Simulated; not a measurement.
# Sn4Pd4Ce4, PBE: a self-consistent calculation at fixed positions

Program: an electronic-structure code (development build), plane waves with its own PAW datasets. The cell is strained, with displaced atoms. It was generated, and needn't be a real material.

## Input

Lengths are in Å, energies in eV and positions fractional. Keys for the starting density, mixing and convergence are left out.

```yaml
crystal:
  lattice:
    - [7.543897, 0.077072, -0.01335]
    - [0.048087, 4.800554, 0.030315]
    - [-0.014134, 0.051442, 7.836118]
  atoms:
    - { symbol: Sn, position: [0.306028, 0.209178, 0.453471] }
    - { symbol: Sn, position: [0.196338, 0.762109, 0.931696] }
    - { symbol: Sn, position: [0.777234, 0.243002, 0.095838] }
    - { symbol: Sn, position: [0.66929, 0.708885, 0.593467] }
    - { symbol: Pd, position: [0.195836, 0.226708, 0.045802] }
    - { symbol: Pd, position: [0.27916, 0.791495, 0.571539] }
    - { symbol: Pd, position: [0.700199, 0.225093, 0.396839] }
    - { symbol: Pd, position: [0.818427, 0.701389, 0.920518] }
    - { symbol: Ce, position: [0.021709, 0.21973, 0.701003] }
    - { symbol: Ce, position: [0.519159, 0.758686, 0.203606] }
    - { symbol: Ce, position: [0.467374, 0.266415, 0.7534] }
    - { symbol: Ce, position: [0.041922, 0.738863, 0.276078] }
kpoints:
  mp_grid: { grid: [3, 4, 3], shift: [0.5, 0.0, 0.5] }
magnetization:
  spin_polarized: false
scf:
  occupations: { method: fermi_dirac }
  lower_state_search: "off"
hamiltonian:
  pseudopotentials: { kind: paw }
  xc: pbe
basis:
  ecutwfc: 420
```

## Result

- Free energy: -78296.1968 eV per cell, -6524.6831 eV per atom (its zero depends on the PAW datasets)
- Energy extrapolated to zero smearing: -78295.7699 eV per cell
- Valence electrons: 176
- k-points at the start of the run: 19
- Spin: not polarised

Electrons near each atom are the smooth valence density's integral over a sphere (radii in Å: Sn 1.40, Pd 1.40, Ce 1.40). The spheres may overlap, only waves up to 11 Å⁻¹ are summed, and the values aren't ionic charges.

| Atom | Electrons |
|---|---|
| Sn 1 | 12.84 |
| Sn 2 | 12.60 |
| Sn 3 | 12.47 |
| Sn 4 | 12.37 |
| Pd 5 | 17.42 |
| Pd 6 | 17.67 |
| Pd 7 | 17.38 |
| Pd 8 | 17.29 |
| Ce 9 | 9.37 |
| Ce 10 | 9.32 |
| Ce 11 | 9.48 |
| Ce 12 | 9.33 |

Long-wave Fourier components of the smooth valence density, as its integral over the cell times exp(-iG·r), in electrons:

| h k l | d, Å | Re | Im |
|---|---|---|---|
| 0 0 1 | 7.836 | 0.02 | 2.01 |
| 1 0 0 | 7.543 | 0.01 | -6.20 |
| 1 0 -1 | 5.444 | 15.6 | 1.30 |
| 1 0 1 | 5.424 | 32.9 | 4.27 |
| 0 1 0 | 4.800 | 5.80 | -0.80 |
| 0 1 1 | 4.117 | -22.8 | -1.68 |
| 1 1 0 | 4.087 | 1.08 | -9.33 |
| 0 1 -1 | 4.069 | 10.3 | 6.06 |
| 1 -1 0 | 4.013 | -2.11 | -15.0 |
| 0 0 2 | 3.918 | 30.0 | -3.94 |
| 2 0 0 | 3.771 | -49.0 | -10.1 |
| 1 1 1 | 3.637 | -7.24 | -7.02 |
| 1 1 -1 | 3.610 | -18.6 | 8.92 |
| 1 -1 -1 | 3.590 | 8.20 | -13.4 |

This state isn't known to be the ground state.
